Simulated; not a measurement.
# ErS2Rb, a composed functional: a self-consistent calculation at fixed positions

Program: an electronic-structure code (development build), plane waves with its own PAW datasets. The cell is strained, with displaced atoms. It was generated, and needn't be a real material.

## Input

Lengths are in Å, energies in eV and positions fractional. Keys for the starting density, mixing and convergence are left out.

```yaml
crystal:
  lattice:
    - [3.944615, -0.028856, 0.108502]
    - [-1.997298, 3.557143, -0.115894]
    - [0.2215, -2.496185, 7.371421]
  atoms:
    - { symbol: Er, position: [0.458075, 0.002867, 0.48382] }
    - { symbol: S, position: [0.236384, 0.439002, 0.683761] }
    - { symbol: S, position: [0.809465, 0.611878, 0.329091] }
    - { symbol: Rb, position: [0.078709, 0.051178, 0.989422] }
kpoints:
  mp_grid: { grid: [5, 5, 3], shift: [0.0, 0.0, 0.0] }
magnetization:
  spin_polarized: false
scf:
  occupations: { method: fermi_dirac }
  lower_state_search: standard
hamiltonian:
  pseudopotentials: { kind: paw }
  xc: { exchange: r2scan, correlation: pbe }
basis:
  ecutwfc: 500
```

## Result

- Free energy: -17191.2313 eV per cell, -4297.8078 eV per atom (its zero depends on the PAW datasets)
- Energy extrapolated to zero smearing: -17191.0572 eV per cell
- Valence electrons: 43
- k-points at the start of the run: 38
- Spin: not polarised

Electrons near each atom are the smooth valence density's integral over a sphere (radii in Å: Er 1.40, S 1.32, Rb 1.40). The spheres may overlap, only waves up to 11 Å⁻¹ are summed, and the values aren't ionic charges.

| Atom | Electrons |
|---|---|
| Er 1 | 20.11 |
| S 2 | 5.47 |
| S 3 | 5.58 |
| Rb 4 | 7.50 |

Long-wave Fourier components of the smooth valence density, as its integral over the cell times exp(-iG·r), in electrons:

| h k l | d, Å | Re | Im |
|---|---|---|---|
| 0 0 1 | 7.319 | -17.1 | -1.30 |
| 0 0 2 | 3.659 | 16.5 | 4.31 |
| 0 1 -1 | 3.515 | -11.7 | 0.05 |
| 1 0 0 | 3.399 | -9.22 | -6.58 |
| 1 -1 0 | 3.386 | -8.09 | -5.14 |
| 1 -1 1 | 3.365 | 12.7 | 5.46 |
| 0 1 0 | 3.336 | 14.5 | -0.90 |
| 1 0 -1 | 3.240 | 12.9 | 0.66 |
| 0 1 -2 | 3.024 | 23.2 | -5.46 |
| 1 0 1 | 2.946 | 21.1 | 2.62 |
| 1 -1 -1 | 2.845 | 21.0 | 1.77 |
| 1 -1 2 | 2.810 | -5.78 | -6.83 |
| 0 1 1 | 2.710 | -6.30 | -2.80 |
| 1 0 -2 | 2.661 | -7.81 | -3.07 |

This state isn't known to be the ground state.
